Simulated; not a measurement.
# Sc2Ge2Au2, a composed functional: a self-consistent calculation at fixed positions

Program: an electronic-structure code (development build), plane waves with its own PAW datasets. The cell is strained, with displaced atoms. It was generated, and needn't be a real material.

## Input

Lengths are in Å, energies in eV and positions fractional. Keys for the starting density, mixing and convergence are left out.

```yaml
crystal:
  lattice:
    - [2.109254, 3.663189, 0.085311]
    - [-2.15405, 3.689052, 0.033748]
    - [0.081934, 0.109227, 6.684206]
  atoms:
    - { symbol: Sc, position: [0.996455, 0.992077, 0.985864] }
    - { symbol: Sc, position: [0.982828, 0.03993, 0.504642] }
    - { symbol: Ge, position: [0.319927, 0.334148, 0.296502] }
    - { symbol: Ge, position: [0.683706, 0.647997, 0.782587] }
    - { symbol: Au, position: [0.330765, 0.342227, 0.694083] }
    - { symbol: Au, position: [0.666091, 0.666185, 0.191294] }
kpoints:
  mp_grid: { grid: [5, 5, 3], shift: [0.0, 0.0, 0.5] }
magnetization:
  spin_polarized: false
scf:
  occupations: { method: fermi_dirac, width: 0.1181 }
  lower_state_search: "off"
hamiltonian:
  pseudopotentials: { kind: paw }
  xc: { exchange: r2scan, correlation: pbe }
basis:
  ecutwfc: 500
```

## Result

- Free energy: -39213.1870 eV per cell, -6535.5312 eV per atom (its zero depends on the PAW datasets)
- Energy extrapolated to zero smearing: -39213.1613 eV per cell
- Valence electrons: 88
- k-points at the start of the run: 38
- Spin: not polarised

Electrons near each atom are the smooth valence density's integral over a sphere (radii in Å: Sc 1.40, Ge 1.40, Au 1.40). The spheres may overlap, only waves up to 11 Å⁻¹ are summed, and the values aren't ionic charges.

| Atom | Electrons |
|---|---|
| Sc 1 | 9.55 |
| Sc 2 | 9.64 |
| Ge 3 | 13.31 |
| Ge 4 | 13.38 |
| Au 5 | 18.28 |
| Au 6 | 18.19 |

Long-wave Fourier components of the smooth valence density, as the integral over the cell of the density times exp(-iG·r), in electrons:

| h k l | d, Å | Re | Im |
|---|---|---|---|
| 0 0 1 | 6.680 | -0.84 | 1.48 |
| 0 1 0 | 3.708 | -11.8 | -1.77 |
| 1 1 0 | 3.674 | -9.93 | -0.84 |
| 1 0 0 | 3.667 | -7.82 | 0.94 |
| 0 0 2 | 3.340 | -23.6 | -6.27 |
| 1 0 1 | 3.266 | 2.74 | 12.8 |
| 1 1 1 | 3.265 | -3.54 | -8.81 |
| 0 1 -1 | 3.248 | -3.14 | 14.6 |
| 0 1 1 | 3.235 | 4.08 | 12.9 |
| 1 1 -1 | 3.176 | 4.22 | -12.1 |
| 1 0 -1 | 3.165 | -2.08 | 10.4 |
| 1 0 2 | 2.517 | 25.4 | 3.74 |
| 1 1 2 | 2.513 | 24.3 | 2.61 |
| 0 1 -2 | 2.488 | 24.6 | -4.01 |

This state isn't known to be the ground state.
